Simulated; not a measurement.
# Sn2Ge2Ir2, r2SCAN: a self-consistent calculation at fixed positions

Program: an electronic-structure code (development build), plane waves with its own PAW datasets. The cell is a known structure type with other elements put in, then strained and with its atoms displaced. It was generated, and needn't be a real material.

## Input

Lengths are in Å, energies in eV and positions fractional. Keys for the starting density, mixing and convergence are left out.

```yaml
crystal:
  lattice:
    - [2.09369, 3.620469, -0.039034]
    - [-2.022458, 3.579343, -0.070316]
    - [0.065528, -0.132245, 8.605158]
  atoms:
    - { symbol: Sn, position: [0.34342, 0.336331, 0.251577] }
    - { symbol: Sn, position: [0.665996, 0.658417, 0.752501] }
    - { symbol: Ge, position: [0.999776, 0.002443, 0.002405] }
    - { symbol: Ge, position: [0.996616, 0.001537, 0.50266] }
    - { symbol: Ir, position: [0.331041, 0.324499, 0.751844] }
    - { symbol: Ir, position: [0.66906, 0.672734, 0.251213] }
kpoints:
  mp_grid: { grid: [5, 5, 2], shift: [0.5, 0.0, 0.5] }
magnetization:
  spin_polarized: false
scf:
  occupations: { method: fermi_dirac, width: 0.0344 }
  lower_state_search: "off"
hamiltonian:
  pseudopotentials: { kind: paw }
  xc: r2scan
basis:
  ecutwfc: 500
```

## Result

- Free energy: -44575.7591 eV per cell, -7429.2932 eV per atom (its zero depends on the PAW datasets)
- Energy extrapolated to zero smearing: -44575.7543 eV per cell
- Valence electrons: 90
- k-points at the start of the run: 25
- Spin: not polarised

Electrons near each atom are the smooth valence density's integral over a sphere (radii in Å: Sn 1.40, Ge 1.40, Ir 1.40). The spheres may overlap, only waves up to 11 Å⁻¹ are summed, and the values aren't ionic charges.

| Atom | Electrons |
|---|---|
| Sn 1 | 12.82 |
| Sn 2 | 12.81 |
| Ge 3 | 12.53 |
| Ge 4 | 12.53 |
| Ir 5 | 16.32 |
| Ir 6 | 16.33 |

Long-wave Fourier components of the smooth valence density, as its integral over the cell times exp(-iG·r), in electrons:

| h k l | d, Å | Re | Im |
|---|---|---|---|
| 0 0 1 | 8.601 | 0.14 | 0.02 |
| 0 0 2 | 4.301 | -24.1 | 0.31 |
| 1 0 0 | 3.604 | -0.22 | 0.53 |
| 1 1 0 | 3.598 | -0.06 | -0.03 |
| 0 1 0 | 3.542 | 0.53 | -0.51 |
| 1 1 -1 | 3.356 | 2.50 | 0.07 |
| 1 0 -1 | 3.326 | -4.32 | -0.65 |
| 1 0 1 | 3.322 | 4.23 | 0.27 |
| 0 1 -1 | 3.308 | -4.67 | 0.01 |
| 1 1 1 | 3.284 | -2.51 | -0.63 |
| 0 1 1 | 3.242 | 4.45 | -0.11 |
| 0 0 3 | 2.867 | -0.25 | 0.05 |
| 1 1 -2 | 2.802 | 35.4 | 0.94 |
| 0 1 -2 | 2.773 | 34.8 | 0.93 |

This state isn't known to be the ground state.
